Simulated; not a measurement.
# MnAl3O12La4, r2SCAN: a self-consistent calculation at fixed positions

Program: an electronic-structure code (development build), plane waves with its own PAW datasets. The cell is a crystal's, with a point defect. It was generated, and needn't be a real material.

## Input

Lengths are in Å, energies in eV and positions fractional. Keys for the starting density, mixing and convergence are left out.

```yaml
crystal:
  lattice:
    - [3.7799099, 3.7799099, 0.0]
    - [-3.7799099, 3.7799099, 0.0]
    - [0.0, 0.0, 7.55981979]
  atoms:
    - { symbol: Mn, position: [0.0, 0.0, 0.0], spin: 5.0 }
    - { symbol: Al, position: [0.0, 0.0, 0.5] }
    - { symbol: Al, position: [0.5, 0.5, 0.0] }
    - { symbol: Al, position: [0.5, 0.5, 0.5] }
    - { symbol: O, position: [0.25, 0.75, 0.0] }
    - { symbol: O, position: [0.25, 0.75, 0.5] }
    - { symbol: O, position: [0.75, 0.25, 0.0] }
    - { symbol: O, position: [0.75, 0.25, 0.5] }
    - { symbol: O, position: [0.25, 0.25, 0.0] }
    - { symbol: O, position: [0.25, 0.25, 0.5] }
    - { symbol: O, position: [0.75, 0.75, 0.0] }
    - { symbol: O, position: [0.75, 0.75, 0.5] }
    - { symbol: O, position: [0.0, 0.0, 0.25] }
    - { symbol: O, position: [0.0, 0.0, 0.75] }
    - { symbol: O, position: [0.5, 0.5, 0.25] }
    - { symbol: O, position: [0.5, 0.5, 0.75] }
    - { symbol: La, position: [0.5, 0.0, 0.25] }
    - { symbol: La, position: [0.5, 0.0, 0.75] }
    - { symbol: La, position: [0.0, 0.5, 0.25] }
    - { symbol: La, position: [0.0, 0.5, 0.75] }
kpoints:
  mp_grid: { grid: [4, 4, 3], shift: [0.0, 0.0, 0.0] }
magnetization:
  spin_polarized: true
scf:
  occupations: { method: gaussian, width: 0.0181 }
hamiltonian:
  pseudopotentials: { kind: paw }
  xc: r2scan
basis:
  ecutwfc: 500
total_charge: -1
```

## Result

- Free energy: -37428.0535 eV per cell, -1871.4027 eV per atom (its zero depends on the PAW datasets)
- Energy extrapolated to zero smearing: -37428.0533 eV per cell
- Valence electrons: 141
- k-points at the start of the run: 26 (the crystal's symmetry wasn't imposed)
- Spin: collinear
- Total spin moment of the cell: about 1.1 μB

Electrons near each atom are the smooth valence density's integral over a sphere (radii in Å: Mn 1.40, Al 1.40, O 0.95, La 1.40). The spheres may overlap, only waves up to 11 Å⁻¹ are summed, and the values aren't ionic charges. The spin moments are the program's own, from other spheres that don't overlap.

| Atom | Electrons | Spin moment, μB |
|---|---|---|
| Mn 1 | 16.35 | 0.99 |
| Al 2 | 4.13 | 0.00 |
| Al 3 | 4.14 | 0.00 |
| Al 4 | 4.13 | 0.00 |
| O 5 | 5.85 | 0.01 |
| O 6 | 5.87 | 0.00 |
| O 7 | 5.85 | 0.01 |
| O 8 | 5.87 | 0.00 |
| O 9 | 5.85 | 0.01 |
| O 10 | 5.87 | 0.00 |
| O 11 | 5.85 | 0.01 |
| O 12 | 5.87 | 0.00 |
| O 13 | 5.85 | 0.01 |
| O 14 | 5.85 | 0.01 |
| O 15 | 5.87 | 0.00 |
| O 16 | 5.87 | 0.00 |
| La 17 | 8.22 | -0.02 |
| La 18 | 8.22 | -0.02 |
| La 19 | 8.21 | -0.03 |
| La 20 | 8.21 | -0.03 |

Long-wave Fourier components of the smooth valence density, as its integral over the cell times exp(-iG·r), in electrons:

| h k l | d, Å | Re | Im |
|---|---|---|---|
| 0 0 1 | 7.560 | 11.8 | 0.00 |
| 1 0 0 | 5.346 | 11.4 | 0.00 |
| 0 1 0 | 5.346 | 11.4 | 0.00 |
| 1 0 1 | 4.365 | 11.1 | 0.00 |
| 1 0 -1 | 4.365 | 11.0 | 0.00 |
| 0 1 1 | 4.365 | 11.0 | 0.00 |
| 0 1 -1 | 4.365 | 11.0 | 0.00 |
| 1 -1 0 | 3.780 | 12.8 | 0.00 |
| 1 1 0 | 3.780 | 12.8 | 0.00 |
| 0 0 2 | 3.780 | 12.7 | 0.00 |
| 1 -1 1 | 3.381 | 10.4 | 0.00 |
| 1 -1 -1 | 3.381 | 10.4 | 0.00 |
| 1 1 1 | 3.381 | 10.4 | 0.00 |
| 1 1 -1 | 3.381 | 10.4 | 0.00 |

This state isn't known to be the ground state.
